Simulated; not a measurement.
# NaCrS2, revPBE0: a self-consistent calculation at fixed positions

Program: an electronic-structure code (development build), plane waves with its own PAW datasets. The cell is strained, with displaced atoms. It was generated, and needn't be a real material.

## Input

Lengths are in Å, energies in eV and positions fractional. Keys for the starting density, mixing and convergence are left out.

```yaml
crystal:
  lattice:
    - [3.63217, -0.017847, -0.036632]
    - [-1.831541, 3.140054, 0.038872]
    - [-1.887731, 1.095718, 6.27236]
  atoms:
    - { symbol: Na, position: [0.501924, 0.494004, 0.503682] }
    - { symbol: Cr, position: [0.007498, 0.002493, 0.006509], spin: 3.0 }
    - { symbol: S, position: [0.274979, 0.750703, 0.796481] }
    - { symbol: S, position: [0.726922, 0.276289, 0.204361] }
kpoints:
  mp_grid: { grid: [6, 6, 3], shift: [0, 0, 0] }
magnetization:
  spin_polarized: true
scf:
  occupations: { method: fermi_dirac, width: 0.1081 }
hamiltonian:
  pseudopotentials: { kind: paw }
  xc: revpbe0
basis:
  ecutwfc: 420
```

## Result

- Free energy: -6681.4985 eV per cell, -1670.3746 eV per atom (its zero depends on the PAW datasets)
- Energy extrapolated to zero smearing: -6681.4985 eV per cell
- Valence electrons: 35
- k-points at the start of the run: 56
- Spin: collinear
- Total spin moment of the cell: about 3.0 μB

Electrons near each atom are the smooth valence density's integral over a sphere (radii in Å: Na 1.40, Cr 1.40, S 1.32). The spheres may overlap, only waves up to 11 Å⁻¹ are summed, and the values aren't ionic charges. The spin moments are the program's own, from other spheres that don't overlap.

| Atom | Electrons | Spin moment, μB |
|---|---|---|
| Na 1 | 8.34 | -0.01 |
| Cr 2 | 13.23 | 2.87 |
| S 3 | 5.46 | -0.10 |
| S 4 | 5.49 | -0.09 |

Long-wave Fourier components of the smooth valence density, as the integral over the cell of the density times exp(-iG·r), in electrons:

| h k l | d, Å | Re | Im |
|---|---|---|---|
| 0 0 1 | 6.246 | 7.18 | -0.32 |
| 1 -1 -1 | 3.123 | 2.45 | 0.25 |
| 0 0 2 | 3.123 | 11.5 | -1.07 |
| 0 1 0 | 3.081 | 2.29 | -0.37 |
| 1 0 0 | 3.080 | 1.87 | -0.35 |
| 0 1 1 | 2.981 | 10.7 | 0.04 |
| 1 0 -1 | 2.977 | 10.6 | 0.03 |
| 1 -1 0 | 2.968 | 10.7 | -1.04 |
| 1 -1 -2 | 2.647 | 18.7 | 0.73 |
| 1 0 1 | 2.588 | 18.1 | -0.99 |
| 0 1 -1 | 2.587 | 18.2 | 0.29 |
| 0 1 2 | 2.418 | 0.31 | -0.57 |
| 1 0 -2 | 2.415 | 0.55 | 0.07 |
| 1 -1 1 | 2.385 | 0.28 | -0.26 |

This state isn't known to be the ground state. A hybrid can settle in a wrong state on a partly filled d or f shell, so these values are doubtful.
